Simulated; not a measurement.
# I6Ir2, a composed functional: a self-consistent calculation at fixed positions

Program: an electronic-structure code (development build), plane waves with its own PAW datasets. The cell is a known structure type with other elements put in, at an estimated volume. It was generated, and needn't be a real material.

## Input

Lengths are in Å, energies in eV and positions fractional. Keys for the starting density, mixing and convergence are left out.

```yaml
crystal:
  lattice:
    - [6.97130139, 0.0, 0.0]
    - [3.4856512, -6.07499175, 0.0]
    - [2.24928468, 0.0, -6.64521041]
  atoms:
    - { symbol: I, position: [0.419, 0.656, 0.228] }
    - { symbol: I, position: [0.925, 0.656, 0.772] }
    - { symbol: I, position: [0.581, 0.344, 0.772] }
    - { symbol: I, position: [0.075, 0.344, 0.228] }
    - { symbol: Ir, position: [0.167, 0.666, 0.0] }
    - { symbol: Ir, position: [0.833, 0.334, 0.0] }
    - { symbol: I, position: [0.233, 0.0, 0.774] }
    - { symbol: I, position: [0.767, 0.0, 0.226] }
kpoints:
  mp_grid: { grid: [3, 3, 3], shift: [0.0, 0.5, 0.5] }
magnetization:
  spin_polarized: false
scf:
  occupations: { method: gaussian, width: 0.1161 }
  lower_state_search: "off"
hamiltonian:
  pseudopotentials: { kind: paw }
  xc: { exchange: r2scan, correlation: pbe }
basis:
  ecutwfc: 500
```

## Result

- Free energy: -69060.7410 eV per cell, -8632.5926 eV per atom (its zero depends on the PAW datasets)
- Energy extrapolated to zero smearing: -69060.7410 eV per cell
- Valence electrons: 136
- k-points at the start of the run: 10
- Spin: not polarised

Electrons near each atom are the smooth valence density's integral over a sphere (radii in Å: I 1.40, Ir 1.40). The spheres may overlap, only waves up to 11 Å⁻¹ are summed, and the values aren't ionic charges.

| Atom | Electrons |
|---|---|
| I 1 | 15.08 |
| I 2 | 15.08 |
| I 3 | 15.08 |
| I 4 | 15.08 |
| Ir 5 | 15.80 |
| Ir 6 | 15.80 |
| I 7 | 15.07 |
| I 8 | 15.07 |

Long-wave Fourier components of the smooth valence density, as its integral over the cell times exp(-iG·r), in electrons:

| h k l | d, Å | Re | Im |
|---|---|---|---|
| 0 0 1 | 6.645 | 42.9 | 0.00 |
| 0 1 0 | 6.075 | -18.1 | 0.00 |
| 1 0 0 | 5.802 | 18.0 | 0.00 |
| 1 1 0 | 5.802 | 18.0 | 0.00 |
| 1 0 1 | 5.147 | 15.7 | 0.00 |
| 1 1 1 | 5.147 | 15.7 | 0.00 |
| 0 1 1 | 4.484 | -13.2 | 0.00 |
| 0 1 -1 | 4.484 | -13.2 | 0.00 |
| 1 0 -1 | 3.864 | 11.1 | 0.00 |
| 1 1 -1 | 3.864 | 11.1 | 0.00 |
| 1 2 0 | 3.452 | -20.9 | 0.00 |
| 1 -1 0 | 3.452 | -20.9 | 0.00 |
| 2 1 1 | 3.427 | 16.0 | 0.00 |
| 0 0 2 | 3.323 | -41.1 | 0.00 |

This state isn't known to be the ground state.
